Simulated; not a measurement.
# Ca4S4, PBE: a self-consistent calculation at fixed positions

Program: an electronic-structure code (development build), plane waves with its own PAW datasets. The cell is strained, with displaced atoms. It was generated, and needn't be a real material.

## Input

Lengths are in Å, energies in eV and positions fractional. Keys for the starting density, mixing and convergence are left out.

```yaml
crystal:
  lattice:
    - [-5.747839, -0.062706, 0.027877]
    - [-0.027877, -0.024406, 5.727443]
    - [2.950564, 5.976749, -2.902066]
  atoms:
    - { symbol: Ca, position: [0.996863, 0.942705, 0.979729] }
    - { symbol: Ca, position: [0.490647, 0.51916, 0.026948] }
    - { symbol: Ca, position: [0.763192, 0.22473, 0.488636] }
    - { symbol: Ca, position: [0.288915, 0.66639, 0.47079] }
    - { symbol: S, position: [0.716677, 0.728106, 0.454291] }
    - { symbol: S, position: [0.265424, 0.257744, 0.464143] }
    - { symbol: S, position: [0.062842, 0.508562, 0.0257] }
    - { symbol: S, position: [0.488673, 0.005817, 0.979769] }
kpoints:
  mp_grid: { grid: [4, 4, 3], shift: [0.5, 0.5, 0.0] }
magnetization:
  spin_polarized: false
scf:
  occupations: { method: fermi_dirac }
  lower_state_search: "off"
hamiltonian:
  pseudopotentials: { kind: paw }
  xc: pbe
total_charge: -1
basis:
  ecutwfc: 420
```

## Result

- Free energy: -10882.6319 eV per cell, -1360.3290 eV per atom (its zero depends on the PAW datasets)
- Energy extrapolated to zero smearing: -10882.5923 eV per cell
- Valence electrons: 65
- k-points at the start of the run: 24
- Spin: not polarised

Electrons near each atom are the smooth valence density's integral over a sphere (radii in Å: Ca 1.40, S 1.32). The spheres may overlap, only waves up to 11 Å⁻¹ are summed, and the values aren't ionic charges.

| Atom | Electrons |
|---|---|
| Ca 1 | 8.51 |
| Ca 2 | 8.68 |
| Ca 3 | 8.49 |
| Ca 4 | 8.78 |
| S 5 | 5.48 |
| S 6 | 5.47 |
| S 7 | 5.48 |
| S 8 | 5.37 |

Long-wave Fourier components of the smooth valence density, as its integral over the cell times exp(-iG·r), in electrons:

| h k l | d, Å | Re | Im |
|---|---|---|---|
| 0 0 1 | 5.932 | 0.21 | -5.21 |
| 1 0 -1 | 5.216 | 3.25 | -4.28 |
| 0 1 -1 | 5.174 | 2.30 | 0.42 |
| 0 1 0 | 5.141 | -4.05 | 2.82 |
| 1 0 0 | 5.129 | -3.10 | -2.42 |
| 1 1 -1 | 4.076 | -0.33 | 2.09 |
| 1 -1 0 | 4.037 | 1.90 | 6.47 |
| 1 1 -2 | 3.393 | 12.1 | 5.31 |
| 1 -1 -1 | 3.352 | 7.94 | -5.39 |
| 1 1 0 | 3.327 | 11.5 | 4.75 |
| 1 -1 1 | 3.323 | 11.2 | -6.59 |
| 1 0 -2 | 3.291 | -2.35 | -2.30 |
| 0 1 -2 | 3.267 | -1.00 | -2.35 |
| 0 1 1 | 3.242 | 2.89 | 6.99 |

This state isn't known to be the ground state.
